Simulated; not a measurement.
# CeCBr2, a composed functional: a self-consistent calculation at fixed positions

Program: an electronic-structure code (development build), plane waves with its own PAW datasets. The cell is a known structure type with other elements put in, then strained and with its atoms displaced. It was generated, and needn't be a real material.

## Input

Lengths are in Å, energies in eV and positions fractional. Keys for the starting density, mixing and convergence are left out.

```yaml
crystal:
  lattice:
    - [4.588268, 0.002705, -0.016277]
    - [-2.291792, 4.001003, 0.046132]
    - [-2.316532, 1.395239, 6.544284]
  atoms:
    - { symbol: Ce, position: [0.002875, 0.967275, 0.013088] }
    - { symbol: C, position: [0.506599, 0.504153, 0.514146] }
    - { symbol: Br, position: [0.587293, 0.407231, 0.760571] }
    - { symbol: Br, position: [0.414529, 0.581904, 0.249127] }
kpoints:
  mp_grid: { grid: [5, 5, 3], shift: [0.0, 0.5, 0.0] }
magnetization:
  spin_polarized: false
scf:
  occupations: { method: fermi_dirac }
  lower_state_search: "off"
hamiltonian:
  pseudopotentials: { kind: paw }
  xc: { exchange: b88, correlation: lda }
basis:
  ecutwfc: 420
```

## Result

- Free energy: -12586.6198 eV per cell, -3146.6549 eV per atom (its zero depends on the PAW datasets)
- Energy extrapolated to zero smearing: -12586.4719 eV per cell
- Valence electrons: 30
- k-points at the start of the run: 38
- Spin: not polarised

Electrons near each atom are the smooth valence density's integral over a sphere (radii in Å: Ce 1.40, C 1.06, Br 1.40). The spheres may overlap, only waves up to 11 Å⁻¹ are summed, and the values aren't ionic charges.

| Atom | Electrons |
|---|---|
| Ce 1 | 9.41 |
| C 2 | 4.39 |
| Br 3 | 6.81 |
| Br 4 | 6.58 |

Long-wave Fourier components of the smooth valence density, as its integral over the cell times exp(-iG·r), in electrons:

| h k l | d, Å | Re | Im |
|---|---|---|---|
| 0 0 1 | 6.522 | 6.26 | -0.47 |
| 1 -1 -1 | 3.910 | -3.61 | -1.09 |
| 0 1 0 | 3.906 | -3.55 | 1.24 |
| 1 0 0 | 3.905 | -3.44 | 0.02 |
| 0 1 1 | 3.729 | 12.8 | 0.44 |
| 1 0 -1 | 3.684 | 12.7 | 0.61 |
| 1 -1 0 | 3.665 | 12.3 | -1.52 |
| 0 0 2 | 3.261 | 1.81 | -0.95 |
| 1 -1 -2 | 3.110 | 4.26 | 0.08 |
| 1 0 1 | 3.094 | 4.09 | -0.73 |
| 0 1 -1 | 3.069 | 3.86 | 1.33 |
| 0 1 2 | 2.825 | 6.56 | 0.56 |
| 1 0 -2 | 2.787 | 6.29 | 0.55 |
| 1 -1 1 | 2.768 | 6.08 | -1.33 |

This state isn't known to be the ground state.
